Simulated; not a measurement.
# SnNbRh, r2SCAN with spin-orbit coupling: a self-consistent calculation at fixed positions

Program: an electronic-structure code (development build), plane waves with its own PAW datasets. The cell is strained, with displaced atoms. It was generated, and needn't be a real material.

## Input

Lengths are in Å, energies in eV and positions fractional. Keys for the starting density, mixing and convergence are left out.

```yaml
crystal:
  lattice:
    - [-0.006542, 3.064633, 3.229486]
    - [3.089939, 0.0811, 3.141844]
    - [3.089866, 2.976918, 0.081173]
  atoms:
    - { symbol: Sn, position: [0.271242, 0.265454, 0.252275] }
    - { symbol: Nb, position: [0.997378, 0.010597, 0.999221], spin: 1, spin_axis: [0.72002, 0.6937, 0.01892] }
    - { symbol: Rh, position: [0.522377, 0.516135, 0.505331], spin: 1, spin_axis: [0.72002, 0.6937, 0.01892] }
kpoints:
  mp_grid: { grid: [5, 5, 5], shift: [0.0, 0.5, 0.0] }
magnetization:
  noncollinear: true
  spin_orbit: true
scf:
  occupations: { method: fermi_dirac }
hamiltonian:
  pseudopotentials: { kind: paw_fr }
  xc: r2scan
basis:
  ecutwfc: 500
```

## Result

- Free energy: -16993.9567 eV per cell, -5664.6522 eV per atom (its zero depends on the PAW datasets)
- Energy extrapolated to zero smearing: -16993.9127 eV per cell
- Valence electrons: 44
- k-points at the start of the run: 125
- Spin: spinor wavefunctions
- Total spin moment of the cell: about (0.2, 0.2, 0.0) μB

Electrons near each atom are the smooth valence density's integral over a sphere (radii in Å: Sn 1.40, Nb 1.40, Rh 1.40). The spheres may overlap, only waves up to 11 Å⁻¹ are summed, and the values aren't ionic charges. The spin moments are the program's own, under a smooth weight round each atom that overlaps its neighbours', so an atom can show some of a neighbour's spin and they needn't add up to the total.

| Atom | Electrons | Spin moment (x, y, z), μB |
|---|---|---|
| Sn 1 | 12.89 | 0.01, 0.01, 0.00 |
| Nb 2 | 11.32 | 0.15, 0.14, 0.00 |
| Rh 3 | 16.36 | 0.01, 0.01, 0.00 |

Long-wave Fourier components of the smooth valence density, as the integral over the cell of the density times exp(-iG·r), in electrons:

| h k l | d, Å | Re | Im |
|---|---|---|---|
| 1 0 0 | 3.615 | -5.38 | -7.46 |
| 1 1 1 | 3.605 | -1.47 | 12.1 |
| 0 1 0 | 3.479 | -5.06 | -8.40 |
| 0 0 1 | 3.479 | -4.34 | -8.70 |
| 1 1 0 | 3.141 | 9.56 | -1.06 |
| 0 1 1 | 3.093 | 9.46 | -0.95 |
| 1 0 1 | 2.977 | 9.08 | -0.49 |
| 2 1 1 | 2.223 | 17.1 | -5.47 |
| 1 0 -1 | 2.206 | 17.9 | -1.45 |
| 1 2 1 | 2.202 | 17.1 | -5.31 |
| 1 -1 0 | 2.147 | 17.2 | -0.14 |
| 1 1 2 | 2.143 | 16.7 | -3.89 |
| 0 1 -1 | 2.104 | 16.7 | -1.23 |
| 2 1 0 | 1.914 | -0.57 | 6.69 |

This state isn't known to be the ground state.
